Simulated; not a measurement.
# Br6Cr2Cs2, PBE: a self-consistent calculation at fixed positions

Program: an electronic-structure code (development build), plane waves with its own PAW datasets. The cell is strained, with displaced atoms. It was generated, and needn't be a real material.

## Input

Lengths are in Å, energies in eV and positions fractional. Keys for the starting density, mixing and convergence are left out.

```yaml
crystal:
  lattice:
    - [3.808954, 6.608802, -0.010097]
    - [-3.8146, 6.612062, -0.000574]
    - [-0.008165, -0.005282, 6.548228]
  atoms:
    - { symbol: Br, position: [0.143657, 0.684488, 0.262216] }
    - { symbol: Br, position: [0.324339, 0.846594, 0.806213] }
    - { symbol: Br, position: [0.166406, 0.179771, 0.283052] }
    - { symbol: Br, position: [0.815729, 0.367545, 0.781836] }
    - { symbol: Br, position: [0.701163, 0.156155, 0.280946] }
    - { symbol: Br, position: [0.834956, 0.845258, 0.799731] }
    - { symbol: Cr, position: [0.008227, 0.009564, 0.015683] }
    - { symbol: Cr, position: [0.012918, 0.995359, 0.496097] }
    - { symbol: Cs, position: [0.38218, 0.286893, 0.762011] }
    - { symbol: Cs, position: [0.681607, 0.621192, 0.23504] }
kpoints:
  mp_grid: { grid: [3, 3, 3], shift: [0.5, 0.5, 0.0] }
magnetization:
  spin_polarized: false
scf:
  occupations: { method: fermi_dirac }
  lower_state_search: "off"
hamiltonian:
  pseudopotentials: { kind: paw }
  xc: pbe
basis:
  ecutwfc: 420
```

## Result

- Free energy: -34803.3691 eV per cell, -3480.3369 eV per atom (its zero depends on the PAW datasets)
- Energy extrapolated to zero smearing: -34803.1031 eV per cell
- Valence electrons: 88
- k-points at the start of the run: 14
- Spin: not polarised

Electrons near each atom are the smooth valence density's integral over a sphere (radii in Å: Br 1.40, Cr 1.40, Cs 1.40). The spheres may overlap, only waves up to 11 Å⁻¹ are summed, and the values aren't ionic charges.

| Atom | Electrons |
|---|---|
| Br 1 | 6.08 |
| Br 2 | 6.09 |
| Br 3 | 6.07 |
| Br 4 | 6.05 |
| Br 5 | 6.12 |
| Br 6 | 6.06 |
| Cr 7 | 12.96 |
| Cr 8 | 12.91 |
| Cs 9 | 6.68 |
| Cs 10 | 6.69 |

Long-wave Fourier components of the smooth valence density, as its integral over the cell times exp(-iG·r), in electrons:

| h k l | d, Å | Re | Im |
|---|---|---|---|
| 1 1 0 | 6.610 | 25.4 | -2.89 |
| 0 1 0 | 6.607 | 24.8 | -1.81 |
| 1 0 0 | 6.602 | 24.8 | 1.10 |
| 0 0 1 | 6.548 | 3.34 | -2.00 |
| 1 0 -1 | 4.656 | -1.39 | 6.41 |
| 1 1 -1 | 4.656 | 1.65 | 0.64 |
| 0 1 1 | 4.654 | 0.93 | 2.69 |
| 1 1 1 | 4.648 | -1.84 | -4.79 |
| 0 1 -1 | 4.648 | -1.26 | 1.74 |
| 1 0 1 | 4.642 | 0.19 | -3.42 |
| 1 2 0 | 3.817 | 21.2 | 3.35 |
| 2 1 0 | 3.814 | 21.6 | -1.31 |
| 1 -1 0 | 3.812 | 21.2 | -6.41 |
| 2 2 0 | 3.305 | 4.77 | -2.71 |

This state isn't known to be the ground state.
